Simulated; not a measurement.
# Zr2Au2Bi2, PBE: a self-consistent calculation at fixed positions

Program: an electronic-structure code (development build), plane waves with its own PAW datasets. The cell is a known structure type with other elements put in, at an estimated volume. It was generated, and needn't be a real material.

## Input

Lengths are in Å, energies in eV and positions fractional. Keys for the starting density, mixing and convergence are left out.

```yaml
crystal:
  lattice:
    - [2.271321, 3.934041, 0.0]
    - [-2.271321, 3.934041, 0.0]
    - [0.0, 0.0, 8.220334]
  atoms:
    - { symbol: Zr, position: [0.3333, 0.3334, 0.25] }
    - { symbol: Zr, position: [0.6666, 0.6667, 0.75] }
    - { symbol: Au, position: [0.0, 0.0, 0.0] }
    - { symbol: Au, position: [0.0, 0.0, 0.5] }
    - { symbol: Bi, position: [0.3333, 0.3334, 0.75] }
    - { symbol: Bi, position: [0.6666, 0.6667, 0.25] }
kpoints:
  mp_grid: { grid: [5, 5, 3], shift: [0.0, 0.0, 0.5] }
magnetization:
  spin_polarized: false
scf:
  occupations: { method: fermi_dirac }
  lower_state_search: "off"
hamiltonian:
  pseudopotentials: { kind: paw }
  xc: pbe
basis:
  ecutwfc: 420
```

## Result

- Free energy: -59456.4254 eV per cell, -9909.4042 eV per atom (its zero depends on the PAW datasets)
- Energy extrapolated to zero smearing: -59456.3615 eV per cell
- Valence electrons: 92
- k-points at the start of the run: 18
- Spin: not polarised

Electrons near each atom are the smooth valence density's integral over a sphere (radii in Å: Zr 1.40, Au 1.40, Bi 1.40). The spheres may overlap, only waves up to 11 Å⁻¹ are summed, and the values aren't ionic charges.

| Atom | Electrons |
|---|---|
| Zr 1 | 10.21 |
| Zr 2 | 10.21 |
| Au 3 | 17.72 |
| Au 4 | 17.72 |
| Bi 5 | 13.22 |
| Bi 6 | 13.22 |

Long-wave Fourier components of the smooth valence density, as its integral over the cell times exp(-iG·r), in electrons:

| h k l | d, Å | Re | Im |
|---|---|---|---|
| 0 0 2 | 4.110 | -7.67 | 0.00 |
| 0 1 0 | 3.934 | 10.7 | 0.01 |
| 1 0 0 | 3.934 | 10.7 | -0.01 |
| 1 1 0 | 3.934 | 10.7 | 0.00 |
| 0 1 1 | 3.549 | 3.99 | 0.00 |
| 0 1 -1 | 3.549 | -3.99 | 0.00 |
| 1 0 1 | 3.549 | 3.99 | 0.00 |
| 1 0 -1 | 3.549 | -3.99 | 0.00 |
| 1 1 1 | 3.549 | -3.99 | 0.00 |
| 1 1 -1 | 3.549 | 3.99 | 0.00 |
| 0 1 2 | 2.842 | 35.3 | 0.00 |
| 0 1 -2 | 2.842 | 35.3 | 0.00 |
| 1 0 2 | 2.842 | 35.3 | 0.00 |
| 1 0 -2 | 2.842 | 35.3 | 0.00 |

This state isn't known to be the ground state.
